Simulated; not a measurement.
# Y2Ge2Al2, PBE: a self-consistent calculation at fixed positions

Program: an electronic-structure code (development build), plane waves with its own PAW datasets. The cell is a known structure type with other elements put in, at an estimated volume, with no exact symmetry. It was generated, and needn't be a real material.

## Input

Lengths are in Å, energies in eV and positions fractional. Keys for the starting density, mixing and convergence are left out.

```yaml
crystal:
  lattice:
    - [4.15258592, -0.06737905, -0.08396744]
    - [2.16312819, -5.4515602, -0.01464404]
    - [0.11950486, 0.03019274, -5.93573251]
  atoms:
    - { symbol: "Y", position: [0.272712, 0.397235, 0.779279] }
    - { symbol: "Y", position: [0.691177, 0.618883, 0.247962] }
    - { symbol: Ge, position: [0.574441, 0.81094, 0.747601] }
    - { symbol: Ge, position: [0.367139, 0.192912, 0.261256] }
    - { symbol: Al, position: [0.987357, 0.013855, 0.009447] }
    - { symbol: Al, position: [0.038047, 0.972037, 0.499613] }
kpoints:
  mp_grid: { grid: [5, 4, 3], shift: [0.5, 0.5, 0.5] }
magnetization:
  spin_polarized: false
scf:
  occupations: { method: fermi_dirac }
  lower_state_search: "off"
hamiltonian:
  pseudopotentials: { kind: paw }
  xc: pbe
basis:
  ecutwfc: 420
```

## Result

- Free energy: -17365.8420 eV per cell, -2894.3070 eV per atom (its zero depends on the PAW datasets)
- Energy extrapolated to zero smearing: -17365.8177 eV per cell
- Valence electrons: 56
- k-points at the start of the run: 30
- Spin: not polarised

Electrons near each atom are the smooth valence density's integral over a sphere (radii in Å: Y 1.40, Ge 1.40, Al 1.40). The spheres may overlap, only waves up to 11 Å⁻¹ are summed, and the values aren't ionic charges.

| Atom | Electrons |
|---|---|
| Y 1 | 8.83 |
| Y 2 | 8.85 |
| Ge 3 | 13.04 |
| Ge 4 | 13.03 |
| Al 5 | 2.00 |
| Al 6 | 2.02 |

Long-wave Fourier components of the smooth valence density, as its integral over the cell times exp(-iG·r), in electrons:

| h k l | d, Å | Re | Im |
|---|---|---|---|
| 0 0 1 | 5.932 | 0.65 | -0.26 |
| 0 1 0 | 5.415 | -0.33 | 0.72 |
| 0 1 -1 | 4.022 | 10.6 | -0.28 |
| 0 1 1 | 3.978 | -13.4 | -0.61 |
| 1 1 0 | 3.917 | -22.1 | -3.69 |
| 1 0 0 | 3.833 | -18.4 | -3.75 |
| 1 1 1 | 3.321 | 0.43 | 1.90 |
| 1 0 1 | 3.282 | -0.79 | -1.32 |
| 1 1 -1 | 3.218 | -0.10 | -0.44 |
| 1 0 -1 | 3.160 | 1.94 | 0.79 |
| 0 0 2 | 2.966 | -28.2 | 2.75 |
| 1 2 0 | 2.768 | 12.4 | 0.63 |
| 0 2 0 | 2.708 | -11.4 | 0.22 |
| 1 -1 0 | 2.680 | 12.6 | 2.11 |

This state isn't known to be the ground state.
